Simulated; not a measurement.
# Hf2Co4, PBE: a self-consistent calculation at fixed positions

Program: an electronic-structure code (development build), plane waves with its own PAW datasets. The cell matches entry 1524140 of the Crystallography Open Database, at 1.041 times its volume per atom.

## Input

Lengths are in Å, energies in eV and positions fractional. Keys for the starting density, mixing and convergence are left out.

```yaml
crystal:
  lattice:
    - [0.0, 3.49551, 3.49551]
    - [3.49551, 0.0, 3.49551]
    - [3.49551, 3.49551, 0.0]
  atoms:
    - { symbol: Hf, position: [0.0, 0.0, 0.0] }
    - { symbol: Hf, position: [0.25, 0.25, 0.25] }
    - { symbol: Co, position: [0.625, 0.625, 0.625] }
    - { symbol: Co, position: [0.125, 0.625, 0.625] }
    - { symbol: Co, position: [0.625, 0.625, 0.125] }
    - { symbol: Co, position: [0.625, 0.125, 0.625] }
kpoints:
  mp_grid: { grid: [5, 5, 5], shift: [0.0, 0.0, 0.0] }
magnetization:
  spin_polarized: false
scf:
  occupations: { method: fermi_dirac }
  lower_state_search: "off"
hamiltonian:
  pseudopotentials: { kind: paw }
  xc: pbe
basis:
  ecutwfc: 420
```

## Result

- Free energy: -51949.4841 eV per cell, -8658.2473 eV per atom (its zero depends on the PAW datasets)
- Energy extrapolated to zero smearing: -51949.3310 eV per cell
- Valence electrons: 120
- k-points at the start of the run: 10
- Spin: not polarised

Electrons near each atom are the smooth valence density's integral over a sphere (radii in Å: Hf 1.40, Co 1.39). The spheres may overlap, only waves up to 11 Å⁻¹ are summed, and the values aren't ionic charges.

| Atom | Electrons |
|---|---|
| Hf 1 | 23.89 |
| Hf 2 | 23.89 |
| Co 3 | 16.99 |
| Co 4 | 16.99 |
| Co 5 | 16.99 |
| Co 6 | 16.99 |

Long-wave Fourier components of the smooth valence density, as its integral over the cell times exp(-iG·r), in electrons:

| h k l | d, Å | Re | Im |
|---|---|---|---|
| 0 0 1 | 4.036 | 0.20 | -0.20 |
| 0 1 0 | 4.036 | 0.20 | -0.20 |
| 1 0 0 | 4.036 | 0.20 | -0.20 |
| 1 1 1 | 4.036 | 0.20 | 0.20 |
| 1 2 1 | 2.472 | 29.9 | 0.00 |
| 2 1 1 | 2.472 | 29.9 | 0.00 |
| 0 1 -1 | 2.472 | 29.9 | 0.00 |
| 1 0 -1 | 2.472 | 29.9 | 0.00 |
| 1 1 2 | 2.472 | 29.9 | 0.00 |
| 1 -1 0 | 2.472 | 29.9 | 0.00 |
| 1 1 -1 | 2.108 | 27.0 | -27.0 |
| 1 2 0 | 2.108 | 27.0 | 27.0 |
| 2 1 0 | 2.108 | 27.0 | 27.0 |
| 2 2 1 | 2.108 | 27.0 | -27.0 |

This state isn't known to be the ground state.
